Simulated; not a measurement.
# Ba2S4, r2SCAN: a self-consistent calculation at fixed positions

Program: an electronic-structure code (development build), plane waves with its own PAW datasets. The cell is strained, with displaced atoms. It was generated, and needn't be a real material.

## Input

Lengths are in Å, energies in eV and positions fractional. Keys for the starting density, mixing and convergence are left out.

```yaml
crystal:
  lattice:
    - [-0.072056, 4.809086, 0.089701]
    - [4.660197, -2.475283, -0.113379]
    - [-0.293701, 2.260396, -7.838266]
  atoms:
    - { symbol: Ba, position: [0.138116, 0.735295, 0.74407] }
    - { symbol: Ba, position: [0.859822, 0.214024, 0.243023] }
    - { symbol: S, position: [0.515422, 0.312225, 0.971874] }
    - { symbol: S, position: [0.20568, 0.195924, 0.52752] }
    - { symbol: S, position: [0.496468, 0.702581, 0.023843] }
    - { symbol: S, position: [0.83496, 0.814249, 0.479089] }
kpoints:
  mp_grid: { grid: [5, 4, 3], shift: [0.5, 0.0, 0.0] }
magnetization:
  spin_polarized: false
scf:
  occupations: { method: fermi_dirac }
  lower_state_search: "off"
hamiltonian:
  pseudopotentials: { kind: paw }
  xc: r2scan
basis:
  ecutwfc: 500
```

## Result

- Free energy: -15561.9609 eV per cell, -2593.6601 eV per atom (its zero depends on the PAW datasets)
- Energy extrapolated to zero smearing: -15561.9608 eV per cell
- Valence electrons: 44
- k-points at the start of the run: 31
- Spin: not polarised

Electrons near each atom are the smooth valence density's integral over a sphere (radii in Å: Ba 1.40, S 1.32). The spheres may overlap, only waves up to 11 Å⁻¹ are summed, and the values aren't ionic charges.

| Atom | Electrons |
|---|---|
| Ba 1 | 7.36 |
| Ba 2 | 7.36 |
| S 3 | 5.44 |
| S 4 | 5.52 |
| S 5 | 5.45 |
| S 6 | 5.53 |

Long-wave Fourier components of the smooth valence density, as its integral over the cell times exp(-iG·r), in electrons:

| h k l | d, Å | Re | Im |
|---|---|---|---|
| 0 0 1 | 7.882 | 0.03 | 0.38 |
| 0 1 0 | 4.622 | 1.01 | 0.17 |
| 1 -1 0 | 4.192 | 2.36 | 0.46 |
| 1 -1 1 | 4.140 | 3.03 | 0.15 |
| 1 0 0 | 4.110 | 2.15 | -0.06 |
| 1 0 1 | 4.027 | -1.43 | 0.85 |
| 0 1 -1 | 4.020 | 2.74 | 1.49 |
| 0 1 1 | 3.955 | -12.9 | -1.89 |
| 0 0 2 | 3.941 | 4.07 | -0.94 |
| 1 -1 -1 | 3.377 | -11.1 | 1.57 |
| 1 0 -1 | 3.353 | -15.6 | 0.87 |
| 1 -1 2 | 3.297 | 15.0 | -1.08 |
| 1 0 2 | 3.222 | -9.97 | -0.45 |
| 0 1 -2 | 3.027 | -0.37 | 0.24 |

This state isn't known to be the ground state.
